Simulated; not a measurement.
# Pd2Br4, PBE: a self-consistent calculation at fixed positions

Program: an electronic-structure code (development build), plane waves with its own PAW datasets. The cell is a known structure type with other elements put in, then strained and with its atoms displaced. It was generated, and needn't be a real material.

## Input

Lengths are in Å, energies in eV and positions fractional. Keys for the starting density, mixing and convergence are left out.

```yaml
crystal:
  lattice:
    - [3.903473, -0.029138, 0.003159]
    - [-0.025544, 3.423229, -0.01887]
    - [0.009121, -0.062148, 11.115463]
  atoms:
    - { symbol: Pd, position: [0.000833, 0.529462, 0.009518] }
    - { symbol: Pd, position: [0.539836, 0.975015, 0.494843] }
    - { symbol: Br, position: [0.147332, 0.990079, 0.121382] }
    - { symbol: Br, position: [0.34684, 0.506667, 0.628732] }
    - { symbol: Br, position: [0.675588, 0.542436, 0.365705] }
    - { symbol: Br, position: [0.830831, 0.942232, 0.881524] }
kpoints:
  mp_grid: { grid: [5, 5, 2], shift: [0.0, 0.5, 0.5] }
magnetization:
  spin_polarized: false
scf:
  occupations: { method: fermi_dirac }
  lower_state_search: "off"
hamiltonian:
  pseudopotentials: { kind: paw }
  xc: pbe
basis:
  ecutwfc: 420
```

## Result

- Free energy: -25077.2061 eV per cell, -4179.5343 eV per atom (its zero depends on the PAW datasets)
- Energy extrapolated to zero smearing: -25077.2041 eV per cell
- Valence electrons: 64
- k-points at the start of the run: 25
- Spin: not polarised

Electrons near each atom are the smooth valence density's integral over a sphere (radii in Å: Pd 1.40, Br 1.40). The spheres may overlap, only waves up to 11 Å⁻¹ are summed, and the values aren't ionic charges.

| Atom | Electrons |
|---|---|
| Pd 1 | 18.09 |
| Pd 2 | 17.72 |
| Br 3 | 6.68 |
| Br 4 | 6.22 |
| Br 5 | 6.44 |
| Br 6 | 6.44 |

Long-wave Fourier components of the smooth valence density, as its integral over the cell times exp(-iG·r), in electrons:

| h k l | d, Å | Re | Im |
|---|---|---|---|
| 0 0 1 | 11.115 | 0.65 | -1.83 |
| 0 0 2 | 5.558 | 30.9 | -0.89 |
| 1 0 0 | 3.903 | 0.69 | 3.89 |
| 0 0 3 | 3.705 | 1.02 | -3.23 |
| 1 0 1 | 3.684 | 32.2 | -4.18 |
| 1 0 -1 | 3.681 | 31.1 | -2.20 |
| 0 1 0 | 3.423 | -0.05 | 6.97 |
| 0 1 -1 | 3.281 | -15.4 | 0.56 |
| 0 1 1 | 3.261 | -15.2 | 0.81 |
| 1 0 2 | 3.196 | -9.80 | 0.63 |
| 1 0 -2 | 3.192 | 11.3 | 5.02 |
| 0 1 -2 | 2.929 | 2.14 | 1.85 |
| 0 1 2 | 2.900 | -0.38 | 5.83 |
| 0 0 4 | 2.779 | 11.8 | -1.34 |

This state isn't known to be the ground state.
